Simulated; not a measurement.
# Ag, r2SCAN: a self-consistent calculation at fixed positions

Program: an electronic-structure code (development build), plane waves with its own PAW datasets. The system is an isolated atom, molecule or cluster in a periodic box.

## Input

Lengths are in Å, energies in eV and positions fractional. Keys for the starting density, mixing and convergence are left out.

```yaml
crystal:
  lattice:
    - [10.300347, 0.0, 0.0]
    - [0.0, 10.326772, 0.0]
    - [0.0, 0.0, 9.327346]
  atoms:
    - { symbol: Ag, position: [0.799953, 0.934799, 0.447357] }
kpoints:
  mp_grid: { grid: [1, 1, 1], shift: [0.0, 0.0, 0.0] }
magnetization:
  spin_polarized: false
scf:
  occupations: { method: gaussian, width: 0.0325 }
  lower_state_search: "off"
hamiltonian:
  pseudopotentials: { kind: paw }
  xc: r2scan
basis:
  ecutwfc: 500
```

## Result

- Free energy: -7600.7315 eV per cell, -7600.7315 eV per atom (its zero depends on the PAW datasets)
- Energy extrapolated to zero smearing: -7600.7223 eV per cell
- Valence electrons: 19
- k-points at the start of the run: 1
- Spin: not polarised

Electrons near each atom are the smooth valence density's integral over a sphere (radii in Å: Ag 1.40). The spheres may overlap, only waves up to 11 Å⁻¹ are summed, and the values aren't ionic charges.

| Atom | Electrons |
|---|---|
| Ag 1 | 17.81 |

Long-wave Fourier components of the smooth valence density, as its integral over the cell times exp(-iG·r), in electrons:

| h k l | d, Å | Re | Im |
|---|---|---|---|
| 0 1 0 | 10.327 | 16.7 | 7.27 |
| 1 0 0 | 10.300 | 5.63 | 17.4 |
| 0 0 1 | 9.327 | -17.1 | -5.88 |
| 1 1 0 | 7.293 | -1.68 | 17.5 |
| 1 -1 0 | 7.293 | 11.6 | 13.2 |
| 0 1 1 | 6.922 | -12.9 | -11.8 |
| 0 1 -1 | 6.922 | -17.4 | -1.37 |
| 1 0 1 | 6.914 | 0.29 | -17.4 |
| 1 0 -1 | 6.914 | -10.5 | -13.9 |
| 1 1 1 | 5.745 | 6.95 | -15.3 |
| 1 1 -1 | 5.745 | -3.91 | -16.3 |
| 1 -1 1 | 5.745 | -6.42 | -15.5 |
| 1 -1 -1 | 5.745 | -14.6 | -8.29 |
| 0 2 0 | 5.163 | 11.2 | 11.9 |

This state isn't known to be the ground state.
